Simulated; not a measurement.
# Zn2Ti4O8, a composed functional: a self-consistent calculation at fixed positions

Program: an electronic-structure code (development build), plane waves with its own PAW datasets. The cell is a known structure type with other elements put in, at an estimated volume. It was generated, and needn't be a real material.

## Input

Lengths are in Å, energies in eV and positions fractional. Keys for the starting density, mixing and convergence are left out.

```yaml
crystal:
  lattice:
    - [0.0, 4.22131728, 4.22131728]
    - [4.22131728, 0.0, 4.22131728]
    - [4.22131728, 4.22131728, 0.0]
  atoms:
    - { symbol: Zn, position: [0.125, 0.125, 0.125] }
    - { symbol: Zn, position: [0.875, 0.875, 0.875] }
    - { symbol: Ti, position: [0.5, 0.5, 0.5] }
    - { symbol: Ti, position: [0.0, 0.5, 0.5] }
    - { symbol: Ti, position: [0.5, 0.5, 0.0] }
    - { symbol: Ti, position: [0.5, 0.0, 0.5] }
    - { symbol: O, position: [0.2665, 0.2665, 0.2665] }
    - { symbol: O, position: [0.2995, 0.7335, 0.7335] }
    - { symbol: O, position: [0.2665, 0.2665, 0.7005] }
    - { symbol: O, position: [0.7335, 0.2995, 0.7335] }
    - { symbol: O, position: [0.7005, 0.2665, 0.2665] }
    - { symbol: O, position: [0.7335, 0.7335, 0.7335] }
    - { symbol: O, position: [0.2665, 0.7005, 0.2665] }
    - { symbol: O, position: [0.7335, 0.7335, 0.2995] }
kpoints:
  mp_grid: { grid: [4, 4, 4], shift: [0.0, 0.0, 0.0] }
magnetization:
  spin_polarized: false
scf:
  occupations: { method: fermi_dirac }
  lower_state_search: "off"
hamiltonian:
  pseudopotentials: { kind: paw }
  xc: { exchange: { b88: 0.19, rpbe: 0.81 }, correlation: lyp }
basis:
  ecutwfc: 420
```

## Result

- Free energy: -21243.5425 eV per cell, -1517.3959 eV per atom (its zero depends on the PAW datasets)
- Energy extrapolated to zero smearing: -21243.4139 eV per cell
- Valence electrons: 120
- k-points at the start of the run: 8
- Spin: not polarised

Electrons near each atom are the smooth valence density's integral over a sphere (radii in Å: Zn 1.40, Ti 1.40, O 0.95). The spheres may overlap, only waves up to 11 Å⁻¹ are summed, and the values aren't ionic charges.

| Atom | Electrons |
|---|---|
| Zn 1 | 11.39 |
| Zn 2 | 11.39 |
| Ti 3 | 11.99 |
| Ti 4 | 11.99 |
| Ti 5 | 11.99 |
| Ti 6 | 11.99 |
| O 7 | 5.82 |
| O 8 | 5.82 |
| O 9 | 5.82 |
| O 10 | 5.82 |
| O 11 | 5.82 |
| O 12 | 5.82 |
| O 13 | 5.82 |
| O 14 | 5.82 |

Long-wave Fourier components of the smooth valence density, as its integral over the cell times exp(-iG·r), in electrons:

| h k l | d, Å | Re | Im |
|---|---|---|---|
| 0 0 1 | 4.874 | -11.5 | 0.00 |
| 0 1 0 | 4.874 | -11.5 | 0.00 |
| 1 0 0 | 4.874 | -11.5 | 0.00 |
| 1 1 1 | 4.874 | 11.5 | 0.00 |
| 0 1 -1 | 2.985 | 18.2 | 0.00 |
| 1 0 -1 | 2.985 | 18.2 | 0.00 |
| 1 1 2 | 2.985 | -18.2 | 0.00 |
| 1 2 1 | 2.985 | -18.2 | 0.00 |
| 1 -1 0 | 2.985 | 18.2 | 0.00 |
| 2 1 1 | 2.985 | -18.2 | 0.00 |
| 0 1 2 | 2.546 | -21.8 | 0.00 |
| 0 2 1 | 2.546 | -21.8 | 0.00 |
| 1 0 2 | 2.546 | -21.8 | 0.00 |
| 1 1 -1 | 2.546 | 21.8 | 0.00 |

This state isn't known to be the ground state.
